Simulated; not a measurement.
# Rh3TbB, PBE: a self-consistent calculation at fixed positions

Program: an electronic-structure code (development build), plane waves with its own PAW datasets. The cell is a crystal's, with a point defect. It was generated, and needn't be a real material.

## Input

Lengths are in Å, energies in eV and positions fractional. Keys for the starting density, mixing and convergence are left out.

```yaml
crystal:
  lattice:
    - [4.14551, -0.164312, 0.123986]
    - [-0.164312, 4.288447, 0.026255]
    - [0.123986, 0.026255, 4.282114]
  atoms:
    - { symbol: Rh, position: [0.015445, 0.53043, 0.517987] }
    - { symbol: Rh, position: [0.478302, 0.01722, 0.453291] }
    - { symbol: Tb, position: [0.470806, 0.510592, 0.005216] }
    - { symbol: B, position: [0.532036, 0.526048, 0.517928] }
    - { symbol: Rh, position: [0.026569, 0.020156, 0.001424] }
kpoints:
  mp_grid: { grid: [4, 4, 4], shift: [0.0, 0.5, 0.0] }
magnetization:
  spin_polarized: false
scf:
  occupations: { method: cold, width: 0.0215 }
  lower_state_search: "off"
hamiltonian:
  pseudopotentials: { kind: paw }
  xc: pbe
basis:
  ecutwfc: 420
```

## Result

- Free energy: -29302.6737 eV per cell, -5860.5347 eV per atom (its zero depends on the PAW datasets)
- Energy extrapolated to zero smearing: -29302.6739 eV per cell
- Valence electrons: 73
- k-points at the start of the run: 32
- Spin: not polarised

Electrons near each atom are the smooth valence density's integral over a sphere (radii in Å: Rh 1.40, Tb 1.40, B 1.15). The spheres may overlap, only waves up to 11 Å⁻¹ are summed, and the values aren't ionic charges.

| Atom | Electrons |
|---|---|
| Rh 1 | 16.43 |
| Rh 2 | 16.31 |
| Tb 3 | 17.39 |
| B 4 | 3.45 |
| Rh 5 | 16.07 |

Long-wave Fourier components of the smooth valence density, as its integral over the cell times exp(-iG·r), in electrons:

| h k l | d, Å | Re | Im |
|---|---|---|---|
| 0 1 0 | 4.278 | -3.06 | 0.71 |
| 0 0 1 | 4.276 | -0.27 | -2.72 |
| 1 0 0 | 4.131 | -2.94 | -7.46 |
| 1 -1 0 | 3.095 | 2.47 | -1.23 |
| 1 0 1 | 3.063 | -0.36 | 2.62 |
| 0 1 1 | 3.049 | 0.09 | -5.97 |
| 0 1 -1 | 3.001 | 1.23 | 2.42 |
| 1 0 -1 | 2.886 | 0.39 | -5.98 |
| 1 1 0 | 2.862 | 2.10 | 0.47 |
| 1 -1 1 | 2.548 | 34.9 | 6.38 |
| 1 -1 -1 | 2.469 | 34.6 | 3.73 |
| 1 1 1 | 2.437 | 33.2 | -1.99 |
| 1 1 -1 | 2.323 | 32.1 | -4.33 |
| 0 2 0 | 2.139 | 30.0 | -7.48 |

This state isn't known to be the ground state.
